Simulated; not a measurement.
# Sc3GeB, r2SCAN: a self-consistent calculation at fixed positions

Program: an electronic-structure code (development build), plane waves with its own PAW datasets. The cell is a known structure type with other elements put in, at an estimated volume, with no exact symmetry. It was generated, and needn't be a real material.

## Input

Lengths are in Å, energies in eV and positions fractional. Keys for the starting density, mixing and convergence are left out.

```yaml
crystal:
  lattice:
    - [4.49952105, -0.09023787, 0.02413859]
    - [-0.09023787, 4.38254801, -0.09042693]
    - [0.02413859, -0.09042693, 4.46198823]
  atoms:
    - { symbol: Sc, position: [0.991228, 0.478334, 0.474196] }
    - { symbol: Sc, position: [0.515216, 0.008825, 0.48514] }
    - { symbol: Sc, position: [0.477067, 0.504471, 0.037824] }
    - { symbol: Ge, position: [0.007293, 0.965437, 0.987154] }
    - { symbol: B, position: [0.505132, 0.522325, 0.505532] }
kpoints:
  mp_grid: { grid: [4, 4, 4], shift: [0.5, 0.5, 0.0] }
magnetization:
  spin_polarized: false
scf:
  occupations: { method: fermi_dirac, width: 0.0335 }
  lower_state_search: "off"
hamiltonian:
  pseudopotentials: { kind: paw }
  xc: r2scan
basis:
  ecutwfc: 500
```

## Result

- Free energy: -10883.4815 eV per cell, -2176.6963 eV per atom (its zero depends on the PAW datasets)
- Energy extrapolated to zero smearing: -10883.4798 eV per cell
- Valence electrons: 50
- k-points at the start of the run: 32
- Spin: not polarised

Electrons near each atom are the smooth valence density's integral over a sphere (radii in Å: Sc 1.40, Ge 1.40, B 1.15). The spheres may overlap, only waves up to 11 Å⁻¹ are summed, and the values aren't ionic charges.

| Atom | Electrons |
|---|---|
| Sc 1 | 9.75 |
| Sc 2 | 9.82 |
| Sc 3 | 9.79 |
| Ge 4 | 12.93 |
| B 5 | 3.24 |

Long-wave Fourier components of the smooth valence density, as its integral over the cell times exp(-iG·r), in electrons:

| h k l | d, Å | Re | Im |
|---|---|---|---|
| 1 0 0 | 4.497 | 1.12 | -0.40 |
| 0 0 1 | 4.459 | 0.90 | -3.08 |
| 0 1 0 | 4.377 | 0.87 | 1.51 |
| 1 -1 0 | 3.202 | 4.86 | -0.53 |
| 0 1 -1 | 3.189 | 5.36 | 0.57 |
| 1 0 1 | 3.181 | 5.43 | -0.54 |
| 1 0 -1 | 3.151 | 5.54 | -4.29 |
| 1 1 0 | 3.075 | 5.13 | 1.89 |
| 0 1 1 | 3.062 | 4.59 | 5.95 |
| 1 -1 1 | 2.647 | 24.5 | -1.34 |
| 1 1 -1 | 2.558 | 23.4 | 1.71 |
| 1 -1 -1 | 2.557 | 22.8 | -2.92 |
| 1 1 1 | 2.506 | 22.9 | 3.23 |
| 2 0 0 | 2.248 | 22.5 | 0.15 |

This state isn't known to be the ground state.
